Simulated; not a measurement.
# Yb2Ir4, r2SCAN: a self-consistent calculation at fixed positions

Program: an electronic-structure code (development build), plane waves with its own PAW datasets. The cell is strained, with displaced atoms. It was generated, and needn't be a real material.

## Input

Lengths are in Å, energies in eV and positions fractional. Keys for the starting density, mixing and convergence are left out.

```yaml
crystal:
  lattice:
    - [-0.064644, 3.729255, 3.841881]
    - [3.497214, -0.027745, 3.804982]
    - [3.343333, 3.538474, 0.126137]
  atoms:
    - { symbol: Yb, position: [0.966218, 0.995878, 0.949018], spin: 1.0 }
    - { symbol: Yb, position: [0.289543, 0.303969, 0.193624], spin: 1.0 }
    - { symbol: Ir, position: [0.624198, 0.638326, 0.611289], spin: 1.0 }
    - { symbol: Ir, position: [0.154699, 0.615948, 0.625443], spin: 1.0 }
    - { symbol: Ir, position: [0.567027, 0.613066, 0.156256], spin: 1.0 }
    - { symbol: Ir, position: [0.61461, 0.119366, 0.607476], spin: 1.0 }
kpoints:
  mp_grid: { grid: [4, 4, 5], shift: [0.5, 0.5, 0.5] }
magnetization:
  spin_polarized: true
scf:
  occupations: { method: cold, width: 0.2544 }
hamiltonian:
  pseudopotentials: { kind: paw }
  xc: r2scan
basis:
  ecutwfc: 500
```

## Result

- Free energy: -75406.9279 eV per cell, -12567.8213 eV per atom (its zero depends on the PAW datasets)
- Energy extrapolated to zero smearing: -75406.9533 eV per cell
- Valence electrons: 116
- k-points at the start of the run: 40
- Spin: collinear
- Total spin moment of the cell: about 0.9 μB

Electrons near each atom are the smooth valence density's integral over a sphere (radii in Å: Yb 1.40, Ir 1.40). The spheres may overlap, only waves up to 11 Å⁻¹ are summed, and the values aren't ionic charges. The spin moments are the program's own, from other spheres that don't overlap.

| Atom | Electrons | Spin moment, μB |
|---|---|---|
| Yb 1 | 22.41 | 0.41 |
| Yb 2 | 22.53 | 0.36 |
| Ir 3 | 16.61 | 0.02 |
| Ir 4 | 16.77 | 0.04 |
| Ir 5 | 16.87 | 0.04 |
| Ir 6 | 16.58 | 0.03 |

Long-wave Fourier components of the smooth valence density, as its integral over the cell times exp(-iG·r), in electrons:

| h k l | d, Å | Re | Im |
|---|---|---|---|
| 1 0 0 | 4.282 | -9.19 | -2.54 |
| 0 1 0 | 4.235 | -5.33 | 0.17 |
| 1 1 1 | 4.173 | 6.09 | 8.70 |
| 0 0 1 | 3.990 | 3.51 | 2.50 |
| 1 1 0 | 3.757 | 7.10 | 15.7 |
| 1 0 1 | 3.640 | 0.95 | 7.14 |
| 0 1 1 | 3.447 | -0.72 | 5.55 |
| 2 1 1 | 2.675 | 22.8 | 13.7 |
| 1 -1 0 | 2.584 | 29.1 | 9.09 |
| 1 2 1 | 2.574 | 24.4 | 0.70 |
| 0 1 -1 | 2.557 | 25.5 | -16.3 |
| 1 0 -1 | 2.506 | 27.6 | -13.7 |
| 1 1 2 | 2.428 | 22.5 | 12.9 |
| 2 2 1 | 2.272 | 6.98 | -13.6 |

This state isn't known to be the ground state.
